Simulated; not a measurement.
# K2N4Mg, ωPBEh: a self-consistent calculation at fixed positions

Program: an electronic-structure code (development build), plane waves with its own PAW datasets. The cell is a known structure type with other elements put in, at an estimated volume. It was generated, and needn't be a real material.

## Input

Lengths are in Å, energies in eV and positions fractional. Keys for the starting density, mixing and convergence are left out.

```yaml
crystal:
  lattice:
    - [0.0, 4.202873, 0.0]
    - [4.202873, 0.0, 0.0]
    - [2.101437, 2.101437, -7.174164]
  atoms:
    - { symbol: K, position: [0.358, 0.358, 0.284] }
    - { symbol: K, position: [0.642, 0.642, 0.716] }
    - { symbol: "N", position: [0.5, 0.0, 0.0] }
    - { symbol: "N", position: [0.0, 0.5, 0.0] }
    - { symbol: Mg, position: [0.0, 0.0, 0.0] }
    - { symbol: "N", position: [0.137, 0.137, 0.726] }
    - { symbol: "N", position: [0.863, 0.863, 0.274] }
kpoints:
  mp_grid: { grid: [3, 3, 2], shift: [0, 0, 0] }
magnetization:
  spin_polarized: false
scf:
  occupations: { method: fermi_dirac }
hamiltonian:
  pseudopotentials: { kind: paw }
  xc: wpbeh
basis:
  ecutwfc: 420
```

## Result

The hybrid ran on the mesh above. Its free energy and density were then corrected to a 5×5×3 mesh, by adding the change that a PBE run showed between the two meshes.

- Free energy: -6524.5650 eV per cell, -932.0807 eV per atom (its zero depends on the PAW datasets)
- Valence electrons: 48
- k-points at the start of the run: 8
- Spin: not polarised

Electrons near each atom are the smooth valence density's integral over a sphere (radii in Å: K 1.40, N 1.02, Mg 1.40). The spheres may overlap, only waves up to 11 Å⁻¹ are summed, and the values aren't ionic charges.

| Atom | Electrons |
|---|---|
| K 1 | 7.85 |
| K 2 | 7.85 |
| N 3 | 4.33 |
| N 4 | 4.33 |
| Mg 5 | 10.18 |
| N 6 | 4.35 |
| N 7 | 4.35 |

Long-wave Fourier components of the smooth valence density, as its integral over the cell times exp(-iG·r), in electrons:

| h k l | d, Å | Re | Im |
|---|---|---|---|
| 0 0 1 | 7.174 | 13.9 | 0.00 |
| 0 1 0 | 4.033 | 5.40 | 0.00 |
| 0 1 1 | 4.033 | 5.40 | 0.00 |
| 1 0 0 | 4.033 | 5.40 | 0.00 |
| 1 0 1 | 4.033 | 5.40 | 0.00 |
| 0 0 2 | 3.587 | -2.52 | 0.00 |
| 0 1 2 | 3.157 | 10.9 | 0.00 |
| 1 0 2 | 3.157 | 10.9 | 0.00 |
| 0 1 -1 | 3.157 | 10.9 | 0.00 |
| 1 0 -1 | 3.157 | 10.9 | 0.00 |
| 1 1 1 | 2.972 | 17.4 | 0.00 |
| 1 -1 0 | 2.972 | 17.4 | 0.00 |
| 1 1 2 | 2.746 | -2.04 | 0.00 |
| 1 1 0 | 2.746 | -2.04 | 0.00 |

This state isn't known to be the ground state.
